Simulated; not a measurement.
# Ba4Hg2, r2SCAN: a self-consistent calculation at fixed positions

Program: an electronic-structure code (development build), plane waves with its own PAW datasets. The cell is strained, with displaced atoms. It was generated, and needn't be a real material.

## Input

Lengths are in Å, energies in eV and positions fractional. Keys for the starting density, mixing and convergence are left out.

```yaml
crystal:
  lattice:
    - [0.020627, 8.355621, -0.024224]
    - [4.174312, 0.010314, 0.012955]
    - [2.068886, 2.115964, -7.607865]
  atoms:
    - { symbol: Ba, position: [0.195244, 0.37379, 0.255636] }
    - { symbol: Ba, position: [0.662947, 0.344373, 0.285579] }
    - { symbol: Ba, position: [0.307381, 0.588407, 0.74632] }
    - { symbol: Ba, position: [0.779421, 0.600145, 0.763265] }
    - { symbol: Hg, position: [0.038928, 0.955229, 0.984995] }
    - { symbol: Hg, position: [0.502944, 0.012518, 0.971739] }
kpoints:
  mp_grid: { grid: [3, 5, 3], shift: [0.5, 0.5, 0.5] }
magnetization:
  spin_polarized: false
scf:
  occupations: { method: gaussian, width: 0.0124 }
  lower_state_search: "off"
hamiltonian:
  pseudopotentials: { kind: paw }
  xc: r2scan
basis:
  ecutwfc: 500
```

## Result

- Free energy: -51515.5966 eV per cell, -8585.9328 eV per atom (its zero depends on the PAW datasets)
- Energy extrapolated to zero smearing: -51515.5962 eV per cell
- Valence electrons: 80
- k-points at the start of the run: 23
- Spin: not polarised

Electrons near each atom are the smooth valence density's integral over a sphere (radii in Å: Ba 1.40, Hg 1.40). The spheres may overlap, only waves up to 11 Å⁻¹ are summed, and the values aren't ionic charges.

| Atom | Electrons |
|---|---|
| Ba 1 | 7.35 |
| Ba 2 | 7.33 |
| Ba 3 | 7.38 |
| Ba 4 | 7.37 |
| Hg 5 | 18.62 |
| Hg 6 | 18.66 |

Long-wave Fourier components of the smooth valence density, as its integral over the cell times exp(-iG·r), in electrons:

| h k l | d, Å | Re | Im |
|---|---|---|---|
| 1 0 0 | 8.045 | -3.50 | -4.53 |
| 0 0 1 | 7.608 | 35.1 | 5.23 |
| 1 0 1 | 6.468 | -0.18 | -5.96 |
| 1 0 -1 | 4.906 | 1.08 | -2.60 |
| 2 0 1 | 4.035 | 16.7 | -4.98 |
| 0 1 0 | 4.032 | 14.9 | 0.91 |
| 2 0 0 | 4.023 | 13.8 | -10.3 |
| 0 1 1 | 4.019 | 16.3 | 6.21 |
| 1 0 2 | 3.866 | -0.17 | -5.86 |
| 0 0 2 | 3.804 | 9.62 | 10.9 |
| 1 1 1 | 3.712 | 0.77 | 0.44 |
| 1 -1 0 | 3.703 | -0.76 | -7.85 |
| 1 1 0 | 3.514 | 0.74 | 3.20 |
| 1 -1 -1 | 3.489 | -1.73 | -7.08 |

This state isn't known to be the ground state.
